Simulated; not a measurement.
# Sn3Ag3Lu3, r2SCAN: a self-consistent calculation at fixed positions

Program: an electronic-structure code (development build), plane waves with its own PAW datasets. The cell is a known structure type with other elements put in, at an estimated volume, with no exact symmetry. It was generated, and needn't be a real material.

## Input

Lengths are in Å, energies in eV and positions fractional. Keys for the starting density, mixing and convergence are left out.

```yaml
crystal:
  lattice:
    - [3.71639937, 6.49998475, -0.04682105]
    - [-3.66712223, 6.47153445, 0.07453805]
    - [-0.07166438, 0.00945015, 4.34172196]
  atoms:
    - { symbol: Sn, position: [0.00657, 0.00069, 0.002512] }
    - { symbol: Ag, position: [0.248886, 0.757894, 0.497829] }
    - { symbol: Ag, position: [0.75643, 0.998884, 0.50335] }
    - { symbol: Ag, position: [0.007686, 0.251126, 0.506766] }
    - { symbol: Lu, position: [0.578105, 0.422243, 0.007739] }
    - { symbol: Lu, position: [0.41972, 0.003046, 0.005826] }
    - { symbol: Lu, position: [0.002521, 0.581759, 0.002316] }
    - { symbol: Sn, position: [0.333184, 0.334431, 0.505035] }
    - { symbol: Sn, position: [0.666759, 0.671538, 0.498923] }
kpoints:
  mp_grid: { grid: [3, 3, 4], shift: [0.5, 0.5, 0.0] }
magnetization:
  spin_polarized: false
scf:
  occupations: { method: fermi_dirac }
  lower_state_search: "off"
hamiltonian:
  pseudopotentials: { kind: paw }
  xc: r2scan
basis:
  ecutwfc: 500
```

## Result

- Free energy: -85163.5592 eV per cell, -9462.6177 eV per atom (its zero depends on the PAW datasets)
- Energy extrapolated to zero smearing: -85163.5300 eV per cell
- Valence electrons: 174
- k-points at the start of the run: 19
- Spin: not polarised

Electrons near each atom are the smooth valence density's integral over a sphere (radii in Å: Sn 1.40, Ag 1.40, Lu 1.40). The spheres may overlap, only waves up to 11 Å⁻¹ are summed, and the values aren't ionic charges.

| Atom | Electrons |
|---|---|
| Sn 1 | 12.43 |
| Ag 2 | 18.13 |
| Ag 3 | 18.10 |
| Ag 4 | 18.12 |
| Lu 5 | 22.74 |
| Lu 6 | 22.77 |
| Lu 7 | 22.76 |
| Sn 8 | 12.50 |
| Sn 9 | 12.49 |

Long-wave Fourier components of the smooth valence density, as the integral over the cell of the density times exp(-iG·r), in electrons:

| h k l | d, Å | Re | Im |
|---|---|---|---|
| 1 1 0 | 6.486 | -0.33 | -0.22 |
| 1 0 0 | 6.436 | 0.92 | -1.98 |
| 0 1 0 | 6.393 | 1.19 | 0.34 |
| 0 0 1 | 4.340 | 3.95 | -1.16 |
| 2 1 0 | 3.743 | -10.1 | 6.01 |
| 1 2 0 | 3.718 | -8.01 | -5.52 |
| 1 -1 0 | 3.690 | -6.78 | -6.48 |
| 1 0 -1 | 3.643 | -10.1 | -1.73 |
| 0 1 1 | 3.643 | -9.45 | 0.12 |
| 1 1 1 | 3.614 | -9.06 | 0.11 |
| 1 1 -1 | 3.599 | -8.63 | 1.21 |
| 1 0 1 | 3.555 | -10.2 | 1.25 |
| 0 1 -1 | 3.541 | -11.0 | -0.61 |
| 2 2 0 | 3.243 | 23.7 | -0.15 |

This state isn't known to be the ground state.
